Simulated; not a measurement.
# Er4NGe4Ni2, PBE: a self-consistent calculation at fixed positions

Program: an electronic-structure code (development build), plane waves with its own PAW datasets. The cell is a known structure type with other elements put in, then strained and with its atoms displaced. It was generated, and needn't be a real material.

## Input

Lengths are in Å, energies in eV and positions fractional. Keys for the starting density, mixing and convergence are left out.

```yaml
crystal:
  lattice:
    - [-0.014858, 4.13687, -0.090762]
    - [7.434105, -2.095578, 0.15802]
    - [2.0529, 0.135322, -6.411979]
  atoms:
    - { symbol: Er, position: [0.414527, 0.807499, 0.392298] }
    - { symbol: Er, position: [0.597398, 0.186784, 0.608166] }
    - { symbol: Er, position: [0.363701, 0.700858, 0.943937] }
    - { symbol: Er, position: [0.67986, 0.296262, 0.064714] }
    - { symbol: "N", position: [0.957048, 0.978966, 0.008201] }
    - { symbol: Ge, position: [0.19929, 0.402278, 0.743213] }
    - { symbol: Ge, position: [0.821859, 0.599968, 0.258162] }
    - { symbol: Ge, position: [0.081731, 0.12704, 0.326252] }
    - { symbol: Ge, position: [0.920517, 0.869619, 0.658986] }
    - { symbol: Ni, position: [0.245158, 0.435435, 0.349454] }
    - { symbol: Ni, position: [0.729599, 0.552562, 0.654973] }
kpoints:
  mp_grid: { grid: [5, 3, 3], shift: [0.0, 0.5, 0.5] }
magnetization:
  spin_polarized: false
scf:
  occupations: { method: fermi_dirac }
  lower_state_search: "off"
hamiltonian:
  pseudopotentials: { kind: paw }
  xc: pbe
basis:
  ecutwfc: 420
```

## Result

- Free energy: -77591.0514 eV per cell, -7053.7319 eV per atom (its zero depends on the PAW datasets)
- Energy extrapolated to zero smearing: -77589.9600 eV per cell
- Valence electrons: 185
- k-points at the start of the run: 23
- Spin: not polarised

Electrons near each atom are the smooth valence density's integral over a sphere (radii in Å: Er 1.40, N 1.02, Ge 1.40, Ni 1.38). The spheres may overlap, only waves up to 11 Å⁻¹ are summed, and the values aren't ionic charges.

| Atom | Electrons |
|---|---|
| Er 1 | 20.12 |
| Er 2 | 20.09 |
| Er 3 | 20.09 |
| Er 4 | 20.11 |
| N 5 | 4.32 |
| Ge 6 | 13.33 |
| Ge 7 | 13.20 |
| Ge 8 | 13.21 |
| Ge 9 | 13.20 |
| Ni 10 | 17.88 |
| Ni 11 | 18.00 |

Long-wave Fourier components of the smooth valence density, as its integral over the cell times exp(-iG·r), in electrons:

| h k l | d, Å | Re | Im |
|---|---|---|---|
| 0 1 0 | 7.106 | -27.3 | -0.08 |
| 0 0 1 | 6.438 | -22.8 | -1.51 |
| 0 1 1 | 5.660 | -9.10 | -0.39 |
| 0 1 -1 | 4.202 | -3.74 | 1.40 |
| 1 -1 0 | 3.991 | -6.22 | 5.12 |
| 1 0 0 | 3.948 | -16.4 | 3.85 |
| 0 2 1 | 3.583 | -16.8 | 1.48 |
| 1 0 1 | 3.566 | -14.5 | -2.13 |
| 0 2 0 | 3.553 | -18.6 | 1.21 |
| 1 -1 -1 | 3.453 | -21.0 | -0.34 |
| 1 -1 1 | 3.334 | -2.15 | 4.83 |
| 0 1 2 | 3.317 | -8.78 | 1.50 |
| 0 0 2 | 3.219 | -7.72 | -2.08 |
| 1 0 -1 | 3.195 | 13.4 | 6.14 |

This state isn't known to be the ground state.
